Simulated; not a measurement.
# LuAl7NaFe4, r2SCAN: a self-consistent calculation at fixed positions

Program: an electronic-structure code (development build), plane waves with its own PAW datasets. The cell is a crystal's, with a point defect. It was generated, and needn't be a real material.

## Input

Lengths are in Å, energies in eV and positions fractional. Keys for the starting density, mixing and convergence are left out.

```yaml
crystal:
  lattice:
    - [0.042791, 0.045208, 5.205354]
    - [4.514421, -4.470118, 2.600586]
    - [4.478274, 4.476761, -2.526564]
  atoms:
    - { symbol: Lu, position: [0.014157, 0.988631, 0.99455] }
    - { symbol: Al, position: [0.482658, 0.796136, 0.788985] }
    - { symbol: Al, position: [0.26153, 0.228761, 0.763938] }
    - { symbol: Al, position: [0.499204, 0.221117, 0.19046] }
    - { symbol: Al, position: [0.71061, 0.783476, 0.214875] }
    - { symbol: Na, position: [0.005301, 0.323839, 0.349482] }
    - { symbol: Al, position: [0.334422, 0.647362, 0.347387] }
    - { symbol: Al, position: [0.010852, 0.659476, 0.659124] }
    - { symbol: Al, position: [0.664375, 0.346632, 0.656502] }
    - { symbol: Fe, position: [0.506495, 0.024632, 0.507389] }
    - { symbol: Fe, position: [0.512553, 0.487707, 0.004562] }
    - { symbol: Fe, position: [0.020139, 0.986126, 0.520906] }
    - { symbol: Fe, position: [0.987673, 0.506355, 0.981138] }
kpoints:
  mp_grid: { grid: [4, 3, 3], shift: [0.5, 0.0, 0.0] }
magnetization:
  spin_polarized: false
scf:
  occupations: { method: fermi_dirac }
  lower_state_search: "off"
hamiltonian:
  pseudopotentials: { kind: paw }
  xc: r2scan
basis:
  ecutwfc: 500
```

## Result

- Free energy: -37957.3445 eV per cell, -2919.7957 eV per atom (its zero depends on the PAW datasets)
- Energy extrapolated to zero smearing: -37957.1123 eV per cell
- Valence electrons: 119
- k-points at the start of the run: 18
- Spin: not polarised

Electrons near each atom are the smooth valence density's integral over a sphere (radii in Å: Lu 1.40, Al 1.40, Na 1.40, Fe 1.40). The spheres may overlap, only waves up to 11 Å⁻¹ are summed, and the values aren't ionic charges.

| Atom | Electrons |
|---|---|
| Lu 1 | 22.78 |
| Al 2 | 2.26 |
| Al 3 | 2.32 |
| Al 4 | 2.20 |
| Al 5 | 2.15 |
| Na 6 | 8.69 |
| Al 7 | 2.03 |
| Al 8 | 2.07 |
| Al 9 | 2.13 |
| Fe 10 | 15.67 |
| Fe 11 | 15.74 |
| Fe 12 | 15.77 |
| Fe 13 | 15.72 |

Long-wave Fourier components of the smooth valence density, as its integral over the cell times exp(-iG·r), in electrons:

| h k l | d, Å | Re | Im |
|---|---|---|---|
| 0 0 1 | 6.362 | 16.2 | -0.02 |
| 0 1 0 | 6.354 | 16.8 | -5.69 |
| 1 0 0 | 4.538 | 24.7 | -1.47 |
| 1 1 0 | 4.537 | 16.1 | -4.34 |
| 0 1 1 | 4.496 | -34.8 | 9.39 |
| 0 1 -1 | 4.495 | -25.4 | 1.11 |
| 1 0 -1 | 4.473 | 14.3 | 2.81 |
| 1 1 -1 | 4.471 | 24.3 | -1.88 |
| 1 0 1 | 3.219 | 13.9 | 0.04 |
| 1 1 1 | 3.218 | 14.8 | 2.95 |
| 1 -1 0 | 3.193 | 14.4 | -4.25 |
| 1 2 0 | 3.192 | 14.3 | 9.69 |
| 0 0 2 | 3.181 | 59.2 | 4.70 |
| 0 2 0 | 3.177 | 56.8 | 7.01 |

This state isn't known to be the ground state.
